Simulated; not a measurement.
# Be, r2SCAN: a self-consistent calculation at fixed positions

Program: an electronic-structure code (development build), plane waves with its own PAW datasets. The cell is a known structure type with other elements put in, then strained and with its atoms displaced. It was generated, and needn't be a real material.

## Input

Lengths are in Å, energies in eV and positions fractional. Keys for the starting density, mixing and convergence are left out.

```yaml
crystal:
  lattice:
    - [-1.362814, 1.361103, 1.125861]
    - [1.373681, -1.354613, 1.131177]
    - [1.357779, 1.349578, -1.117978]
  atoms:
    - { symbol: Be, position: [0.891887, 0.919964, 0.970162] }
kpoints:
  mp_grid: { grid: [10, 10, 9], shift: [0.0, 0.5, 0.5] }
magnetization:
  spin_polarized: false
scf:
  occupations: { method: fermi_dirac }
  lower_state_search: "off"
hamiltonian:
  pseudopotentials: { kind: paw }
  xc: r2scan
basis:
  ecutwfc: 500
```

## Result

- Free energy: -93.1874 eV per cell, -93.1874 eV per atom (its zero depends on the PAW datasets)
- Energy extrapolated to zero smearing: -93.1844 eV per cell
- Valence electrons: 2
- k-points at the start of the run: 450
- Spin: not polarised

Electrons near each atom are the smooth valence density's integral over a sphere (radii in Å: Be 1.31). The spheres may overlap, only waves up to 11 Å⁻¹ are summed, and the values aren't ionic charges.

| Atom | Electrons |
|---|---|
| Be 1 | 2.27 |

Long-wave Fourier components of the smooth valence density, as its integral over the cell times exp(-iG·r), in electrons:

| h k l | d, Å | Re | Im |
|---|---|---|---|
| 0 1 0 | 1.748 | -0.05 | -0.03 |
| 1 0 0 | 1.739 | -0.05 | -0.04 |
| 1 0 -1 | 1.732 | -0.06 | -0.03 |
| 0 1 -1 | 1.730 | -0.06 | -0.02 |
| 1 -1 -1 | 1.366 | -0.04 | 0.00 |
| 1 -1 1 | 1.355 | -0.04 | -0.01 |
| 1 1 -1 | 1.129 | -0.02 | -0.03 |
| 1 -2 0 | 1.077 | -0.02 | 0.01 |
| 0 1 1 | 1.077 | -0.02 | -0.01 |
| 1 0 1 | 1.072 | -0.01 | -0.02 |
| 2 -1 -1 | 1.071 | -0.02 | -0.01 |
| 2 -1 0 | 1.071 | -0.01 | -0.02 |
| 1 -2 1 | 1.070 | -0.02 | 0.00 |
| 1 0 -2 | 1.067 | -0.02 | -0.01 |

This state isn't known to be the ground state.
